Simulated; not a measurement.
# Y2Ge2K2S8, r2SCAN: a self-consistent calculation at fixed positions

Program: an electronic-structure code (development build), plane waves with its own PAW datasets. The cell is a slab in vacuum. It was generated, and needn't be a real material.

## Input

Lengths are in Å, energies in eV and positions fractional. Keys for the starting density, mixing and convergence are left out.

```yaml
crystal:
  lattice:
    - [6.702998, 0.0, 0.0]
    - [-0.089378, -6.506467, 0.0]
    - [0.0, 0.0, 19.146386]
  atoms:
    - { symbol: "Y", position: [0.436351, 0.090231, 0.177639] }
    - { symbol: "Y", position: [0.96894, 0.684039, 0.144935] }
    - { symbol: Ge, position: [0.548503, 0.57598, 0.247772] }
    - { symbol: Ge, position: [0.042213, 0.162126, 0.097983] }
    - { symbol: K, position: [0.462076, 0.931538, 0.418545] }
    - { symbol: K, position: [0.985573, 0.386932, 0.345408] }
    - { symbol: S, position: [0.553626, 0.312079, 0.307692] }
    - { symbol: S, position: [0.050664, 0.35725, 0.025815] }
    - { symbol: S, position: [0.766191, 0.802339, 0.264012] }
    - { symbol: S, position: [0.261258, 0.879614, 0.070733] }
    - { symbol: S, position: [0.220194, 0.751927, 0.2649] }
    - { symbol: S, position: [0.746655, 0.908729, 0.067998] }
    - { symbol: S, position: [0.58008, 0.455811, 0.130905] }
    - { symbol: S, position: [0.085984, 0.257808, 0.205253] }
kpoints:
  mp_grid: { grid: [3, 3, 1], shift: [0.5, 0.0, 0.0] }
magnetization:
  spin_polarized: false
scf:
  occupations: { method: fermi_dirac, width: 0.0483 }
  lower_state_search: "off"
hamiltonian:
  pseudopotentials: { kind: paw }
  xc: r2scan
basis:
  ecutwfc: 500
```

## Result

- Free energy: -26670.4548 eV per cell, -1905.0325 eV per atom (its zero depends on the PAW datasets)
- Energy extrapolated to zero smearing: -26670.4382 eV per cell
- Valence electrons: 116
- k-points at the start of the run: 5
- Spin: not polarised

Electrons near each atom are the smooth valence density's integral over a sphere (radii in Å: Y 1.40, Ge 1.40, K 1.40, S 1.32). The spheres may overlap, only waves up to 11 Å⁻¹ are summed, and the values aren't ionic charges.

| Atom | Electrons |
|---|---|
| Y 1 | 8.74 |
| Y 2 | 8.78 |
| Ge 3 | 13.46 |
| Ge 4 | 13.67 |
| K 5 | 7.78 |
| K 6 | 7.84 |
| S 7 | 5.51 |
| S 8 | 5.64 |
| S 9 | 5.50 |
| S 10 | 5.31 |
| S 11 | 5.27 |
| S 12 | 5.23 |
| S 13 | 5.28 |
| S 14 | 5.49 |

Long-wave Fourier components of the smooth valence density, as the integral over the cell of the density times exp(-iG·r), in electrons:

| h k l | d, Å | Re | Im |
|---|---|---|---|
| 0 0 1 | 19.146 | 29.6 | -84.7 |
| 0 0 2 | 9.573 | -24.3 | -28.6 |
| 1 0 0 | 6.702 | 1.84 | -2.36 |
| 0 1 0 | 6.506 | -0.21 | -2.36 |
| 0 0 3 | 6.382 | -6.40 | -10.0 |
| 1 0 1 | 6.326 | 18.0 | 1.30 |
| 1 0 -1 | 6.326 | 17.3 | -7.43 |
| 0 1 1 | 6.160 | 5.71 | 0.43 |
| 0 1 -1 | 6.160 | 4.15 | -11.5 |
| 1 0 2 | 5.490 | 11.2 | -18.6 |
| 1 0 -2 | 5.490 | 18.4 | 9.08 |
| 0 1 2 | 5.381 | 13.8 | -14.9 |
| 0 1 -2 | 5.381 | 20.2 | 2.07 |
| 0 0 4 | 4.787 | -6.03 | -8.77 |

This state isn't known to be the ground state.
